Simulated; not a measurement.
# MgFe2O2H4, PBE: a self-consistent calculation at fixed positions

Program: an electronic-structure code (development build), plane waves with its own PAW datasets. The cell is a known structure type with other elements put in, at an estimated volume. It was generated, and needn't be a real material.

## Input

Lengths are in Å, energies in eV and positions fractional. Keys for the starting density, mixing and convergence are left out.

```yaml
crystal:
  lattice:
    - [3.37537336, 3.89600032, 0.0]
    - [3.37537336, -3.89600032, 0.0]
    - [0.49498846, 0.0, -3.28070868]
  atoms:
    - { symbol: Mg, position: [0.0, 0.0, 0.0] }
    - { symbol: Fe, position: [0.23723, 0.23723, 0.4412], spin: 4.0 }
    - { symbol: Fe, position: [0.76277, 0.76277, 0.5588], spin: 4.0 }
    - { symbol: O, position: [0.2342, 0.7658, 0.0] }
    - { symbol: O, position: [0.7658, 0.2342, 0.0] }
    - { symbol: H, position: [0.40955, 0.80195, 0.977] }
    - { symbol: H, position: [0.19805, 0.59045, 0.023] }
    - { symbol: H, position: [0.59045, 0.19805, 0.023] }
    - { symbol: H, position: [0.80195, 0.40955, 0.977] }
kpoints:
  mp_grid: { grid: [4, 4, 6], shift: [0.5, 0.5, 0.5] }
magnetization:
  spin_polarized: true
scf:
  occupations: { method: fermi_dirac }
hamiltonian:
  pseudopotentials: { kind: paw }
  xc: pbe
basis:
  ecutwfc: 420
```

## Result

- Free energy: -12073.0521 eV per cell, -1341.4502 eV per atom (its zero depends on the PAW datasets)
- Energy extrapolated to zero smearing: -12072.9512 eV per cell
- Valence electrons: 58
- k-points at the start of the run: 48 (the crystal's symmetry wasn't imposed)
- Spin: collinear
- Total spin moment of the cell: about 5.8 μB

Electrons near each atom are the smooth valence density's integral over a sphere (radii in Å: Mg 1.40, Fe 1.40, O 0.95, H 0.66). The spheres may overlap, only waves up to 11 Å⁻¹ are summed, and the values aren't ionic charges. The spin moments are the program's own, from other spheres that don't overlap.

| Atom | Electrons | Spin moment, μB |
|---|---|---|
| Mg 1 | 10.66 | -0.01 |
| Fe 2 | 15.29 | 2.64 |
| Fe 3 | 15.29 | 2.64 |
| O 4 | 6.21 | 0.01 |
| O 5 | 6.21 | 0.01 |
| H 6 | 1.29 | 0.00 |
| H 7 | 1.29 | 0.00 |
| H 8 | 1.29 | 0.00 |
| H 9 | 1.29 | 0.00 |

Long-wave Fourier components of the smooth valence density, as its integral over the cell times exp(-iG·r), in electrons:

| h k l | d, Å | Re | Im |
|---|---|---|---|
| 0 1 0 | 5.069 | 11.2 | 0.00 |
| 1 0 0 | 5.069 | 11.2 | 0.00 |
| 1 -1 0 | 3.896 | 22.0 | 0.00 |
| 1 1 0 | 3.338 | -6.24 | 0.00 |
| 0 0 1 | 3.281 | -3.18 | 0.00 |
| 0 1 1 | 2.909 | -2.50 | 0.00 |
| 1 0 1 | 2.909 | -2.52 | 0.00 |
| 0 1 -1 | 2.622 | 12.9 | 0.00 |
| 1 0 -1 | 2.622 | 12.9 | 0.00 |
| 1 1 1 | 2.537 | 32.7 | 0.00 |
| 0 2 0 | 2.535 | -22.1 | 0.00 |
| 2 0 0 | 2.535 | -22.0 | 0.00 |
| 1 -1 1 | 2.510 | -21.5 | 0.00 |
| 1 -1 -1 | 2.510 | -21.4 | 0.00 |

This state isn't known to be the ground state.
